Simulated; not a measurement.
# As8Th4, r2SCAN: a self-consistent calculation at fixed positions

Program: an electronic-structure code (development build), plane waves with its own PAW datasets. The cell is a known structure type with other elements put in, then strained and with its atoms displaced. It was generated, and needn't be a real material.

## Input

Lengths are in Å, energies in eV and positions fractional. Keys for the starting density, mixing and convergence are left out.

```yaml
crystal:
  lattice:
    - [4.056774, 0.000815, 0.003167]
    - [0.001354, 6.769328, -0.004115]
    - [1.097936, -0.005815, 9.921594]
  atoms:
    - { symbol: As, position: [0.278009, 0.63765, 0.1794] }
    - { symbol: As, position: [0.197602, 0.140784, 0.325466] }
    - { symbol: As, position: [0.745122, 0.363532, 0.825986] }
    - { symbol: As, position: [0.780452, 0.868905, 0.679478] }
    - { symbol: As, position: [0.81851, 0.367828, 0.452807] }
    - { symbol: As, position: [0.685276, 0.873993, 0.054782] }
    - { symbol: As, position: [0.182725, 0.616787, 0.553632] }
    - { symbol: As, position: [0.345489, 0.129241, 0.952659] }
    - { symbol: Th, position: [0.772366, 0.312408, 0.134541] }
    - { symbol: Th, position: [0.735167, 0.815824, 0.369945] }
    - { symbol: Th, position: [0.224959, 0.705792, 0.866416] }
    - { symbol: Th, position: [0.271905, 0.190898, 0.637547] }
kpoints:
  mp_grid: { grid: [5, 3, 2], shift: [0.0, 0.0, 0.0] }
magnetization:
  spin_polarized: false
scf:
  occupations: { method: cold, width: 0.0138 }
  lower_state_search: "off"
hamiltonian:
  pseudopotentials: { kind: paw }
  xc: r2scan
basis:
  ecutwfc: 500
```

## Result

- Free energy: -91907.2632 eV per cell, -7658.9386 eV per atom (its zero depends on the PAW datasets)
- Energy extrapolated to zero smearing: -91907.2633 eV per cell
- Valence electrons: 168
- k-points at the start of the run: 16
- Spin: not polarised

Electrons near each atom are the smooth valence density's integral over a sphere (radii in Å: As 1.40, Th 1.40). The spheres may overlap, only waves up to 11 Å⁻¹ are summed, and the values aren't ionic charges.

| Atom | Electrons |
|---|---|
| As 1 | 14.31 |
| As 2 | 14.36 |
| As 3 | 14.31 |
| As 4 | 14.34 |
| As 5 | 14.28 |
| As 6 | 14.27 |
| As 7 | 14.23 |
| As 8 | 14.28 |
| Th 9 | 8.57 |
| Th 10 | 8.56 |
| Th 11 | 8.57 |
| Th 12 | 8.58 |

Long-wave Fourier components of the smooth valence density, as its integral over the cell times exp(-iG·r), in electrons:

| h k l | d, Å | Re | Im |
|---|---|---|---|
| 0 0 1 | 9.921 | 0.00 | 0.20 |
| 0 1 0 | 6.769 | 0.79 | -1.41 |
| 0 1 -1 | 5.595 | 11.9 | 0.77 |
| 0 1 1 | 5.588 | 12.0 | 1.12 |
| 0 0 2 | 4.960 | 6.35 | -0.71 |
| 1 0 0 | 4.032 | 2.52 | 1.70 |
| 0 1 -2 | 4.003 | -26.2 | -2.45 |
| 0 1 2 | 3.999 | 25.3 | -1.05 |
| 1 0 1 | 3.888 | -32.2 | 0.93 |
| 1 0 -1 | 3.599 | -9.22 | 1.25 |
| 1 1 0 | 3.465 | -8.28 | 0.75 |
| 1 -1 0 | 3.463 | -10.4 | 2.88 |
| 0 2 0 | 3.385 | -21.0 | 1.38 |
| 1 1 1 | 3.372 | -12.9 | -0.72 |

This state isn't known to be the ground state.
